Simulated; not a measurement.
# Be8Sr4, a composed functional: a self-consistent calculation at fixed positions

Program: an electronic-structure code (development build), plane waves with its own PAW datasets. The cell is a known structure type with other elements put in, then strained and with its atoms displaced. It was generated, and needn't be a real material.

## Input

Lengths are in Å, energies in eV and positions fractional. Keys for the starting density, mixing and convergence are left out.

```yaml
crystal:
  lattice:
    - [5.048379, -0.030063, -0.043668]
    - [-2.550225, 4.381457, 0.060509]
    - [-0.071049, 0.072661, 8.301421]
  atoms:
    - { symbol: Be, position: [0.835517, 0.652128, 0.257684] }
    - { symbol: Be, position: [0.175109, 0.835677, 0.762231] }
    - { symbol: Be, position: [0.33504, 0.168748, 0.243402] }
    - { symbol: Be, position: [0.187177, 0.339675, 0.760896] }
    - { symbol: Be, position: [0.811547, 0.167761, 0.247158] }
    - { symbol: Be, position: [0.664251, 0.834109, 0.740829] }
    - { symbol: Be, position: [0.995138, 0.989939, 0.000381] }
    - { symbol: Be, position: [0.991125, 0.000482, 0.512872] }
    - { symbol: Sr, position: [0.326322, 0.661362, 0.072212] }
    - { symbol: Sr, position: [0.656024, 0.321063, 0.567733] }
    - { symbol: Sr, position: [0.320017, 0.646227, 0.445067] }
    - { symbol: Sr, position: [0.65376, 0.339044, 0.941088] }
kpoints:
  mp_grid: { grid: [4, 4, 2], shift: [0.5, 0.5, 0.0] }
magnetization:
  spin_polarized: false
scf:
  occupations: { method: gaussian, width: 0.0101 }
  lower_state_search: "off"
hamiltonian:
  pseudopotentials: { kind: paw }
  xc: { exchange: r2scan, correlation: pbe }
basis:
  ecutwfc: 500
```

## Result

- Free energy: -14957.7914 eV per cell, -1246.4826 eV per atom (its zero depends on the PAW datasets)
- Energy extrapolated to zero smearing: -14957.7911 eV per cell
- Valence electrons: 56
- k-points at the start of the run: 16
- Spin: not polarised

Electrons near each atom are the smooth valence density's integral over a sphere (radii in Å: Be 1.31, Sr 1.40). The spheres may overlap, only waves up to 11 Å⁻¹ are summed, and the values aren't ionic charges.

| Atom | Electrons |
|---|---|
| Be 1 | 1.76 |
| Be 2 | 1.78 |
| Be 3 | 1.77 |
| Be 4 | 1.78 |
| Be 5 | 1.76 |
| Be 6 | 1.79 |
| Be 7 | 1.80 |
| Be 8 | 1.78 |
| Sr 9 | 8.34 |
| Sr 10 | 8.33 |
| Sr 11 | 8.33 |
| Sr 12 | 8.34 |

Long-wave Fourier components of the smooth valence density, as its integral over the cell times exp(-iG·r), in electrons:

| h k l | d, Å | Re | Im |
|---|---|---|---|
| 0 0 1 | 8.300 | 0.00 | 0.11 |
| 1 -1 0 | 4.392 | -9.07 | -0.34 |
| 0 1 0 | 4.366 | -10.4 | -0.68 |
| 1 0 0 | 4.348 | -10.1 | -0.86 |
| 0 0 2 | 4.150 | 13.4 | -1.51 |
| 1 -1 -1 | 3.921 | -6.11 | -1.49 |
| 0 1 1 | 3.892 | 6.20 | 0.77 |
| 1 0 -1 | 3.861 | 6.05 | 0.62 |
| 1 -1 1 | 3.845 | 6.78 | -0.45 |
| 1 0 1 | 3.842 | -6.33 | -0.44 |
| 0 1 -1 | 3.836 | -6.13 | -0.38 |
| 1 -1 -2 | 3.053 | -5.79 | -0.93 |
| 0 1 2 | 3.034 | -5.92 | -0.55 |
| 1 0 -2 | 3.011 | -5.55 | -1.00 |

This state isn't known to be the ground state.
